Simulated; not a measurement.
# Na2Fe2F6, PBE +U: a self-consistent calculation at fixed positions

Program: an electronic-structure code (development build), plane waves with its own PAW datasets. The cell matches entry 4341415 of the Crystallography Open Database, at 0.999 times its volume per atom.

## Input

Lengths are in Å, energies in eV and positions fractional. Keys for the starting density, mixing and convergence are left out.

```yaml
crystal:
  lattice:
    - [3.136822, 0.0, 0.0]
    - [1.568411, -5.102857, 0.0]
    - [0.0, 0.0, -7.456568]
  atoms:
    - { symbol: Na, position: [0.7457, 0.5086, 0.75] }
    - { symbol: Na, position: [0.2543, 0.4914, 0.25] }
    - { symbol: Fe, position: [0.0, 0.0, 0.0], spin: 4.0 }
    - { symbol: Fe, position: [0.0, 0.0, 0.5], spin: -4.0 }
    - { symbol: F, position: [0.0842, 0.8316, 0.75] }
    - { symbol: F, position: [0.9158, 0.1684, 0.25] }
    - { symbol: F, position: [0.6278, 0.7444, 0.0563] }
    - { symbol: F, position: [0.3722, 0.2556, 0.5563] }
    - { symbol: F, position: [0.3722, 0.2556, 0.9437] }
    - { symbol: F, position: [0.6278, 0.7444, 0.4437] }
kpoints:
  mp_grid: { grid: [6, 4, 3], shift: [0.5, 0.5, 0.0] }
magnetization:
  spin_polarized: true
scf:
  occupations: { method: fermi_dirac }
hamiltonian:
  pseudopotentials: { kind: paw }
  xc: pbe
  hubbard:
    projectors: all-electron-ortho-atomic
    sites: [{ species: Fe, l: d, u_eff: 1.26 }]
    double_counting: amf
basis:
  ecutwfc: 420
```

## Result

- Free energy: -16790.4760 eV per cell, -1679.0476 eV per atom (its zero depends on the PAW datasets)
- Energy extrapolated to zero smearing: -16790.4751 eV per cell
- Valence electrons: 92
- k-points at the start of the run: 36
- Spin: collinear
- Total spin moment of the cell: about 0.0 μB

Electrons near each atom are the smooth valence density's integral over a sphere (radii in Å: Na 1.40, Fe 1.40, F 0.96). The spheres may overlap, only waves up to 11 Å⁻¹ are summed, and the values aren't ionic charges. The spin moments are the program's own, from other spheres that don't overlap.

| Atom | Electrons | Spin moment, μB |
|---|---|---|
| Na 1 | 8.33 | 0.00 |
| Na 2 | 8.33 | 0.00 |
| Fe 3 | 15.44 | 3.38 |
| Fe 4 | 15.44 | -3.38 |
| F 5 | 6.74 | 0.00 |
| F 6 | 6.74 | 0.00 |
| F 7 | 6.72 | 0.08 |
| F 8 | 6.72 | -0.08 |
| F 9 | 6.72 | 0.08 |
| F 10 | 6.72 | -0.08 |

Long-wave Fourier components of the smooth valence density, as its integral over the cell times exp(-iG·r), in electrons:

| h k l | d, Å | Re | Im |
|---|---|---|---|
| 0 1 0 | 5.103 | 17.4 | 0.00 |
| 0 1 1 | 4.211 | -2.97 | 0.00 |
| 0 1 -1 | 4.211 | 2.97 | 0.00 |
| 0 0 2 | 3.728 | 16.8 | 0.00 |
| 0 1 2 | 3.010 | 30.0 | 0.00 |
| 0 1 -2 | 3.010 | 30.0 | 0.00 |
| 1 0 0 | 2.998 | 16.4 | 0.00 |
| 1 1 0 | 2.998 | 16.4 | 0.00 |
| 1 0 1 | 2.782 | -2.36 | 0.00 |
| 1 0 -1 | 2.782 | 2.36 | 0.00 |
| 1 1 1 | 2.782 | 2.36 | 0.00 |
| 1 1 -1 | 2.782 | -2.36 | 0.00 |
| 0 2 0 | 2.551 | 7.82 | 0.00 |
| 0 2 1 | 2.414 | -7.15 | 0.00 |

This state isn't known to be the ground state.
